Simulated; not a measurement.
# PbNiF6, a composed functional: a self-consistent calculation at fixed positions

Program: an electronic-structure code (development build), plane waves with its own PAW datasets. The cell is strained, with displaced atoms. It was generated, and needn't be a real material.

## Input

Lengths are in Å, energies in eV and positions fractional. Keys for the starting density, mixing and convergence are left out.

```yaml
crystal:
  lattice:
    - [2.734384, 4.56553, -0.036983]
    - [-2.638461, 4.510149, -0.039421]
    - [-0.02979, -3.064734, 4.79288]
  atoms:
    - { symbol: Pb, position: [0.501748, 0.484396, 0.490667] }
    - { symbol: Ni, position: [0.998687, 0.994535, 0.990831] }
    - { symbol: F, position: [0.23514, 0.618587, 0.764141] }
    - { symbol: F, position: [0.916368, 0.226693, 0.748985] }
    - { symbol: F, position: [0.601085, 0.8805, 0.731038] }
    - { symbol: F, position: [0.777874, 0.3913, 0.239576] }
    - { symbol: F, position: [0.102568, 0.761993, 0.246206] }
    - { symbol: F, position: [0.391003, 0.083038, 0.22544] }
kpoints:
  mp_grid: { grid: [2, 3, 2], shift: [0, 0, 0] }
magnetization:
  spin_polarized: false
scf:
  occupations: { method: gaussian, width: 0.0237 }
hamiltonian:
  pseudopotentials: { kind: paw }
  xc:
    exchange: pbe
    correlation: pbe
    exx: [{ coeff: 0.292, omega: 1.192 }, { coeff: 0.114 }]
basis:
  ecutwfc: 420
```

## Result

The hybrid ran on the mesh above. Its free energy and density were then corrected to a 4×4×4 mesh, by adding the change that a PBE run showed between the two meshes.

- Free energy: -22590.9681 eV per cell, -2823.8710 eV per atom (its zero depends on the PAW datasets)
- Valence electrons: 74
- k-points at the start of the run: 8
- Spin: not polarised

Electrons near each atom are the smooth valence density's integral over a sphere (radii in Å: Pb 1.40, Ni 1.38, F 0.96). The spheres may overlap, only waves up to 11 Å⁻¹ are summed, and the values aren't ionic charges.

| Atom | Electrons |
|---|---|
| Pb 1 | 11.91 |
| Ni 2 | 17.41 |
| F 3 | 6.69 |
| F 4 | 6.69 |
| F 5 | 6.71 |
| F 6 | 6.67 |
| F 7 | 6.70 |
| F 8 | 6.70 |

Long-wave Fourier components of the smooth valence density, as its integral over the cell times exp(-iG·r), in electrons:

| h k l | d, Å | Re | Im |
|---|---|---|---|
| 0 0 1 | 4.767 | 6.69 | 0.31 |
| 1 0 0 | 4.426 | 7.73 | -0.71 |
| 0 1 0 | 4.351 | 7.50 | 1.09 |
| 1 1 -1 | 4.345 | 7.00 | -0.78 |
| 1 0 -1 | 3.921 | 25.9 | -2.34 |
| 0 1 -1 | 3.874 | 26.2 | -0.55 |
| 1 1 0 | 3.802 | 25.8 | -0.97 |
| 1 1 -2 | 2.831 | 19.2 | -1.99 |
| 1 0 1 | 2.827 | 18.1 | -0.18 |
| 0 1 1 | 2.806 | 16.7 | 1.60 |
| 1 -1 0 | 2.686 | 4.19 | -0.29 |
| 2 1 -1 | 2.659 | 6.41 | 0.50 |
| 1 2 -1 | 2.612 | 2.17 | 0.70 |
| 1 0 -2 | 2.447 | 3.09 | -1.67 |

This state isn't known to be the ground state.
